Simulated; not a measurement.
# YbIn3, PBE: a self-consistent calculation at fixed positions

Program: an electronic-structure code (development build), plane waves with its own PAW datasets. The cell matches entry 1537967 of the Crystallography Open Database, at 0.984 times its volume per atom.

## Input

Lengths are in Å, energies in eV and positions fractional. Keys for the starting density, mixing and convergence are left out.

```yaml
crystal:
  lattice:
    - [4.586927, 0.0, 0.0]
    - [0.0, 4.586927, 0.0]
    - [0.0, 0.0, 4.586927]
  atoms:
    - { symbol: Yb, position: [0.0, 0.0, 0.0] }
    - { symbol: In, position: [0.0, 0.5, 0.5] }
    - { symbol: In, position: [0.5, 0.0, 0.5] }
    - { symbol: In, position: [0.5, 0.5, 0.0] }
kpoints:
  mp_grid: { grid: [4, 4, 4], shift: [0.0, 0.0, 0.0] }
magnetization:
  spin_polarized: false
scf:
  occupations: { method: fermi_dirac }
  lower_state_search: "off"
hamiltonian:
  pseudopotentials: { kind: paw }
  xc: pbe
basis:
  ecutwfc: 420
```

## Result

- Free energy: -30590.0431 eV per cell, -7647.5108 eV per atom (its zero depends on the PAW datasets)
- Energy extrapolated to zero smearing: -30589.9828 eV per cell
- Valence electrons: 63
- k-points at the start of the run: 10
- Spin: not polarised

Electrons near each atom are the smooth valence density's integral over a sphere (radii in Å: Yb 1.40, In 1.40). The spheres may overlap, only waves up to 11 Å⁻¹ are summed, and the values aren't ionic charges.

| Atom | Electrons |
|---|---|
| Yb 1 | 22.07 |
| In 2 | 11.49 |
| In 3 | 11.49 |
| In 4 | 11.49 |

Long-wave Fourier components of the smooth valence density, as its integral over the cell times exp(-iG·r), in electrons:

| h k l | d, Å | Re | Im |
|---|---|---|---|
| 0 0 1 | 4.587 | 9.89 | 0.00 |
| 0 1 0 | 4.587 | 9.89 | 0.00 |
| 1 0 0 | 4.587 | 9.89 | 0.00 |
| 0 1 1 | 3.243 | 9.03 | 0.00 |
| 0 1 -1 | 3.243 | 9.03 | 0.00 |
| 1 0 1 | 3.243 | 9.03 | 0.00 |
| 1 0 -1 | 3.243 | 9.03 | 0.00 |
| 1 1 0 | 3.243 | 9.03 | 0.00 |
| 1 -1 0 | 3.243 | 9.03 | 0.00 |
| 1 1 1 | 2.648 | 35.2 | 0.00 |
| 1 1 -1 | 2.648 | 35.2 | 0.00 |
| 1 -1 1 | 2.648 | 35.2 | 0.00 |
| 1 -1 -1 | 2.648 | 35.2 | 0.00 |
| 0 0 2 | 2.293 | 30.6 | 0.00 |

This state isn't known to be the ground state.
